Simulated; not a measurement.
# Te4Se2La2, revPBE: a self-consistent calculation at fixed positions

Program: an electronic-structure code (development build), plane waves with its own PAW datasets. The cell matches entry 1536486 of the Crystallography Open Database, at 1.016 times its volume per atom.

## Input

Lengths are in Å, energies in eV and positions fractional. Keys for the starting density, mixing and convergence are left out.

```yaml
crystal:
  lattice:
    - [4.332148, 0.0, 0.0]
    - [2.166074, -12.808941, 0.0]
    - [0.0, 0.0, -4.344212]
  atoms:
    - { symbol: Te, position: [0.92836, 0.14328, 0.75] }
    - { symbol: Te, position: [0.07164, 0.85672, 0.25] }
    - { symbol: Te, position: [0.57182, 0.85636, 0.75] }
    - { symbol: Te, position: [0.42818, 0.14364, 0.25] }
    - { symbol: Se, position: [0.29663, 0.40674, 0.75] }
    - { symbol: Se, position: [0.70337, 0.59326, 0.25] }
    - { symbol: La, position: [0.17668, 0.64664, 0.75] }
    - { symbol: La, position: [0.82332, 0.35336, 0.25] }
kpoints:
  mp_grid: { grid: [4, 2, 4], shift: [0.5, 0.0, 0.0] }
magnetization:
  spin_polarized: false
scf:
  occupations: { method: cold, width: 0.0377 }
  lower_state_search: "off"
hamiltonian:
  pseudopotentials: { kind: paw }
  xc: revpbe
basis:
  ecutwfc: 420
```

## Result

- Free energy: -51415.4822 eV per cell, -6426.9353 eV per atom (its zero depends on the PAW datasets)
- Energy extrapolated to zero smearing: -51415.4814 eV per cell
- Valence electrons: 118
- k-points at the start of the run: 12
- Spin: not polarised

Electrons near each atom are the smooth valence density's integral over a sphere (radii in Å: Te 1.40, Se 1.40, La 1.40). The spheres may overlap, only waves up to 11 Å⁻¹ are summed, and the values aren't ionic charges.

| Atom | Electrons |
|---|---|
| Te 1 | 14.03 |
| Te 2 | 14.03 |
| Te 3 | 14.04 |
| Te 4 | 14.04 |
| Se 5 | 15.08 |
| Se 6 | 15.08 |
| La 7 | 8.14 |
| La 8 | 8.14 |

Long-wave Fourier components of the smooth valence density, as the integral over the cell of the density times exp(-iG·r), in electrons:

| h k l | d, Å | Re | Im |
|---|---|---|---|
| 0 1 0 | 12.809 | -0.13 | 0.00 |
| 0 2 0 | 6.404 | -6.00 | 0.00 |
| 1 0 0 | 4.271 | -2.00 | 0.00 |
| 1 1 0 | 4.271 | -1.99 | 0.00 |
| 0 3 0 | 4.270 | -26.5 | 0.00 |
| 0 1 1 | 4.114 | 4.63 | 0.00 |
| 0 1 -1 | 4.114 | -4.63 | 0.00 |
| 1 2 0 | 3.863 | 8.35 | 0.00 |
| 1 -1 0 | 3.863 | 8.34 | 0.00 |
| 0 2 1 | 3.595 | -12.4 | 0.00 |
| 0 2 -1 | 3.595 | 12.4 | 0.00 |
| 1 3 0 | 3.308 | -16.2 | 0.00 |
| 1 -2 0 | 3.308 | -16.2 | 0.00 |
| 0 4 0 | 3.202 | -58.2 | 0.00 |

This state isn't known to be the ground state.
